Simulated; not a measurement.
# Ge6Mn6Lu, a composed functional: a self-consistent calculation at fixed positions

Program: an electronic-structure code (development build), plane waves with its own PAW datasets. The cell matches entry 1521309 of the Crystallography Open Database, at 1.029 times its volume per atom.

## Input

Lengths are in Å, energies in eV and positions fractional. Keys for the starting density, mixing and convergence are left out.

```yaml
crystal:
  lattice:
    - [2.632354, 4.559368, 0.0]
    - [-2.632354, 4.559368, 0.0]
    - [0.0, 0.0, 8.217587]
  atoms:
    - { symbol: Ge, position: [0.0, 0.0, 0.159] }
    - { symbol: Ge, position: [0.0, 0.0, 0.841] }
    - { symbol: Ge, position: [0.3333, 0.3334, 0.0] }
    - { symbol: Ge, position: [0.6666, 0.6667, 0.0] }
    - { symbol: Mn, position: [0.5, 0.5, 0.25] }
    - { symbol: Mn, position: [0.5, 0.0, 0.25] }
    - { symbol: Mn, position: [0.0, 0.5, 0.25] }
    - { symbol: Mn, position: [0.0, 0.5, 0.75] }
    - { symbol: Mn, position: [0.5, 0.0, 0.75] }
    - { symbol: Mn, position: [0.5, 0.5, 0.75] }
    - { symbol: Lu, position: [0.0, 0.0, 0.5] }
    - { symbol: Ge, position: [0.3333, 0.3334, 0.5] }
    - { symbol: Ge, position: [0.6666, 0.6667, 0.5] }
kpoints:
  mp_grid: { grid: [4, 4, 3], shift: [0.0, 0.0, 0.5] }
magnetization:
  spin_polarized: false
scf:
  occupations: { method: cold, width: 0.0127 }
  lower_state_search: "off"
hamiltonian:
  pseudopotentials: { kind: paw }
  xc: { exchange: r2scan, correlation: pbe }
basis:
  ecutwfc: 500
```

## Result

- Free energy: -63973.9915 eV per cell, -4921.0763 eV per atom (its zero depends on the PAW datasets)
- Energy extrapolated to zero smearing: -63973.9913 eV per cell
- Valence electrons: 199
- k-points at the start of the run: 14
- Spin: not polarised

Electrons near each atom are the smooth valence density's integral over a sphere (radii in Å: Ge 1.40, Mn 1.40, Lu 1.40). The spheres may overlap, only waves up to 11 Å⁻¹ are summed, and the values aren't ionic charges.

| Atom | Electrons |
|---|---|
| Ge 1 | 12.96 |
| Ge 2 | 12.96 |
| Ge 3 | 13.09 |
| Ge 4 | 13.09 |
| Mn 5 | 14.69 |
| Mn 6 | 14.69 |
| Mn 7 | 14.69 |
| Mn 8 | 14.69 |
| Mn 9 | 14.69 |
| Mn 10 | 14.69 |
| Lu 11 | 22.85 |
| Ge 12 | 13.21 |
| Ge 13 | 13.21 |

Long-wave Fourier components of the smooth valence density, as its integral over the cell times exp(-iG·r), in electrons:

| h k l | d, Å | Re | Im |
|---|---|---|---|
| 0 0 1 | 8.218 | -9.22 | 0.00 |
| 0 1 0 | 4.559 | -4.57 | 0.01 |
| 1 0 0 | 4.559 | -4.57 | -0.01 |
| 1 1 0 | 4.559 | -4.55 | 0.00 |
| 0 0 2 | 4.109 | -17.6 | 0.00 |
| 0 1 1 | 3.987 | -7.67 | 0.00 |
| 0 1 -1 | 3.987 | -7.67 | 0.00 |
| 1 0 1 | 3.987 | -7.67 | 0.00 |
| 1 0 -1 | 3.987 | -7.67 | 0.00 |
| 1 1 1 | 3.987 | -7.67 | 0.00 |
| 1 1 -1 | 3.987 | -7.67 | 0.00 |
| 0 1 2 | 3.052 | 10.8 | 0.01 |
| 0 1 -2 | 3.052 | 10.8 | 0.01 |
| 1 0 2 | 3.052 | 10.8 | -0.01 |

This state isn't known to be the ground state.
